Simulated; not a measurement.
# CePd3B, PBE +U: a self-consistent calculation at fixed positions

Program: an electronic-structure code (development build), plane waves with its own PAW datasets. The cell matches entry 1511029 of the Crystallography Open Database, at 1.047 times its volume per atom.

## Input

Lengths are in Å, energies in eV and positions fractional. Keys for the starting density, mixing and convergence are left out.

```yaml
crystal:
  lattice:
    - [4.26962854, 0.0, 0.0]
    - [0.0, 4.26962854, 0.0]
    - [0.0, 0.0, 4.26962854]
  atoms:
    - { symbol: Ce, position: [0.0, 0.0, 0.0] }
    - { symbol: Pd, position: [0.0, 0.5, 0.5] }
    - { symbol: Pd, position: [0.5, 0.0, 0.5] }
    - { symbol: Pd, position: [0.5, 0.5, 0.0] }
    - { symbol: B, position: [0.5, 0.5, 0.5] }
kpoints:
  mp_grid: { grid: [4, 4, 4], shift: [0.5, 0.5, 0.5] }
magnetization:
  spin_polarized: true
scf:
  occupations: { method: gaussian, width: 0.0518 }
hamiltonian:
  pseudopotentials: { kind: paw }
  xc: pbe
  hubbard: { projectors: atomic, sites: [{ species: Ce, l: f, u_eff: 4.27 }] }
basis:
  ecutwfc: 420
```

## Result

- Free energy: -27651.4664 eV per cell, -5530.2933 eV per atom (its zero depends on the PAW datasets)
- Energy extrapolated to zero smearing: -27651.4611 eV per cell
- Valence electrons: 69
- k-points at the start of the run: 32 (the crystal's symmetry wasn't imposed)
- Spin: collinear
- Total spin moment of the cell: about 1.6 μB

Electrons near each atom are the smooth valence density's integral over a sphere (radii in Å: Ce 1.40, Pd 1.40, B 1.15). The spheres may overlap, only waves up to 11 Å⁻¹ are summed, and the values aren't ionic charges. The spin moments are the program's own, from other spheres that don't overlap.

| Atom | Electrons | Spin moment, μB |
|---|---|---|
| Ce 1 | 9.40 | 1.02 |
| Pd 2 | 17.57 | 0.09 |
| Pd 3 | 17.57 | 0.09 |
| Pd 4 | 17.57 | 0.08 |
| B 5 | 3.17 | 0.08 |

Eigenvalues of the Hubbard occupation matrices (spin up; spin down):

- Ce 1 4f: 0.01 0.01 0.01 0.01 0.02 0.02 0.99; 0.01 0.01 0.01 0.01 0.01 0.02 0.02

Long-wave Fourier components of the smooth valence density, as its integral over the cell times exp(-iG·r), in electrons:

| h k l | d, Å | Re | Im |
|---|---|---|---|
| 0 0 1 | 4.270 | -9.21 | 0.00 |
| 0 1 0 | 4.270 | -9.21 | 0.00 |
| 1 0 0 | 4.270 | -9.21 | 0.00 |
| 0 1 1 | 3.019 | -5.74 | 0.00 |
| 0 1 -1 | 3.019 | -5.74 | 0.00 |
| 1 0 1 | 3.019 | -5.74 | 0.00 |
| 1 0 -1 | 3.019 | -5.74 | 0.00 |
| 1 1 0 | 3.019 | -5.76 | 0.00 |
| 1 -1 0 | 3.019 | -5.76 | 0.00 |
| 1 1 1 | 2.465 | 31.2 | 0.00 |
| 1 1 -1 | 2.465 | 31.2 | 0.00 |
| 1 -1 1 | 2.465 | 31.2 | 0.00 |
| 1 -1 -1 | 2.465 | 31.2 | 0.00 |
| 0 0 2 | 2.135 | 26.8 | 0.00 |

This state isn't known to be the ground state. An open f shell has many self-consistent states, and a run often ends in a higher one.
